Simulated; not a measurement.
# P2Sr3O8, PBE: a self-consistent calculation at fixed positions

Program: an electronic-structure code (development build), plane waves with its own PAW datasets. The cell is a slab in vacuum. It was generated, and needn't be a real material.

## Input

Lengths are in Å, energies in eV and positions fractional. Keys for the starting density, mixing and convergence are left out.

```yaml
crystal:
  lattice:
    - [5.20603, 0.0, 0.0]
    - [2.605632, 6.546813, 0.0]
    - [0.0, 0.0, 13.322088]
  atoms:
    - { symbol: P, position: [0.22913, 0.075121, 0.308446] }
    - { symbol: P, position: [0.343444, 0.765465, 0.027946] }
    - { symbol: Sr, position: [0.772056, 0.92141, 0.163429] }
    - { symbol: Sr, position: [0.508839, 0.502418, 0.233903] }
    - { symbol: Sr, position: [0.090457, 0.32669, 0.104418] }
    - { symbol: O, position: [0.298961, 0.859008, 0.274298] }
    - { symbol: O, position: [0.245521, 0.98718, 0.056031] }
    - { symbol: O, position: [0.395786, 0.181632, 0.252477] }
    - { symbol: O, position: [0.943261, 0.176518, 0.256702] }
    - { symbol: O, position: [0.627291, 0.246838, 0.08199] }
    - { symbol: O, position: [0.197773, 0.656774, 0.064164] }
    - { symbol: O, position: [0.985832, 0.578669, 0.25003] }
    - { symbol: O, position: [0.641755, 0.662269, 0.065386] }
kpoints:
  mp_grid: { grid: [4, 3, 1], shift: [0.0, 0.5, 0.0] }
magnetization:
  spin_polarized: false
scf:
  occupations: { method: fermi_dirac }
  lower_state_search: "off"
hamiltonian:
  pseudopotentials: { kind: paw }
  xc: pbe
basis:
  ecutwfc: 420
```

## Result

- Free energy: -16688.1851 eV per cell, -1283.7065 eV per atom (its zero depends on the PAW datasets)
- Energy extrapolated to zero smearing: -16688.0244 eV per cell
- Valence electrons: 88
- k-points at the start of the run: 7
- Spin: not polarised

Electrons near each atom are the smooth valence density's integral over a sphere (radii in Å: P 1.39, Sr 1.40, O 0.95). The spheres may overlap, only waves up to 11 Å⁻¹ are summed, and the values aren't ionic charges.

| Atom | Electrons |
|---|---|
| P 1 | 8.46 |
| P 2 | 9.61 |
| Sr 3 | 8.12 |
| Sr 4 | 8.08 |
| Sr 5 | 8.13 |
| O 6 | 5.89 |
| O 7 | 5.89 |
| O 8 | 5.89 |
| O 9 | 5.86 |
| O 10 | 5.48 |
| O 11 | 6.08 |
| O 12 | 5.47 |
| O 13 | 5.86 |

Long-wave Fourier components of the smooth valence density, as its integral over the cell times exp(-iG·r), in electrons:

| h k l | d, Å | Re | Im |
|---|---|---|---|
| 0 0 1 | 13.322 | 36.7 | -62.0 |
| 0 0 2 | 6.661 | -16.5 | -30.2 |
| 0 1 0 | 6.547 | 2.17 | -0.10 |
| 0 1 1 | 5.876 | -5.67 | 2.33 |
| 0 1 -1 | 5.876 | 2.08 | 6.13 |
| 1 1 0 | 4.838 | 2.80 | -8.06 |
| 1 0 0 | 4.837 | -2.06 | -10.4 |
| 0 1 2 | 4.669 | -1.06 | 10.3 |
| 0 1 -2 | 4.669 | -1.89 | 4.70 |
| 1 1 1 | 4.548 | -1.56 | -2.04 |
| 1 1 -1 | 4.548 | 5.90 | -1.50 |
| 1 0 1 | 4.547 | -7.56 | -2.16 |
| 1 0 -1 | 4.547 | 3.34 | -2.43 |
| 0 0 3 | 4.441 | 3.60 | 0.41 |

This state isn't known to be the ground state.
